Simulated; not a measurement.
# Mo2Al2B2, PBE with spin-orbit coupling: a self-consistent calculation at fixed positions

Program: an electronic-structure code (development build), plane waves with its own PAW datasets. The cell matches entry 4343331 of the Crystallography Open Database, at 0.971 times its volume per atom.

## Input

Lengths are in Å, energies in eV and positions fractional. Keys for the starting density, mixing and convergence are left out.

```yaml
crystal:
  lattice:
    - [3.167582, 0.0, 0.0]
    - [1.583791, -6.893182, 0.0]
    - [0.0, 0.0, -3.063604]
  atoms:
    - { symbol: Mo, position: [0.41052, 0.17896, 0.75] }
    - { symbol: Mo, position: [0.58948, 0.82104, 0.25] }
    - { symbol: Al, position: [0.19849, 0.60302, 0.75] }
    - { symbol: Al, position: [0.80151, 0.39698, 0.25] }
    - { symbol: B, position: [0.9662, 0.0676, 0.25] }
    - { symbol: B, position: [0.0338, 0.9324, 0.75] }
kpoints:
  mp_grid: { grid: [6, 3, 6], shift: [0.5, 0.0, 0.0] }
magnetization:
  noncollinear: true
  spin_orbit: true
scf:
  occupations: { method: fermi_dirac }
hamiltonian:
  pseudopotentials: { kind: paw_fr }
  xc: pbe
basis:
  ecutwfc: 420
```

## Result

- Free energy: -11303.8328 eV per cell, -1883.9721 eV per atom (its zero depends on the PAW datasets)
- Energy extrapolated to zero smearing: -11303.8138 eV per cell
- Valence electrons: 40
- k-points at the start of the run: 36
- Spin: spinor wavefunctions, with every site's spin moment under 0.01 μB

Electrons near each atom are the smooth valence density's integral over a sphere (radii in Å: Mo 1.40, Al 1.40, B 1.15). The spheres may overlap, only waves up to 11 Å⁻¹ are summed, and the values aren't ionic charges.

| Atom | Electrons |
|---|---|
| Mo 1 | 13.11 |
| Mo 2 | 13.11 |
| Al 3 | 2.66 |
| Al 4 | 2.66 |
| B 5 | 3.40 |
| B 6 | 3.40 |

Long-wave Fourier components of the smooth valence density, as its integral over the cell times exp(-iG·r), in electrons:

| h k l | d, Å | Re | Im |
|---|---|---|---|
| 0 1 0 | 6.893 | 11.8 | 0.00 |
| 0 2 0 | 3.447 | -8.42 | 0.00 |
| 1 0 0 | 3.087 | -10.3 | 0.00 |
| 1 1 0 | 3.087 | -10.3 | 0.00 |
| 0 1 1 | 2.800 | 11.4 | 0.00 |
| 0 1 -1 | 2.800 | -11.4 | 0.00 |
| 1 2 0 | 2.608 | 2.92 | 0.00 |
| 1 -1 0 | 2.608 | 2.92 | 0.00 |
| 0 3 0 | 2.298 | -10.0 | 0.00 |
| 0 2 1 | 2.290 | 7.25 | 0.00 |
| 0 2 -1 | 2.290 | -7.25 | 0.00 |
| 1 0 1 | 2.175 | 5.57 | 0.00 |
| 1 0 -1 | 2.175 | -5.57 | 0.00 |
| 1 1 1 | 2.175 | -5.57 | 0.00 |

This state isn't known to be the ground state.
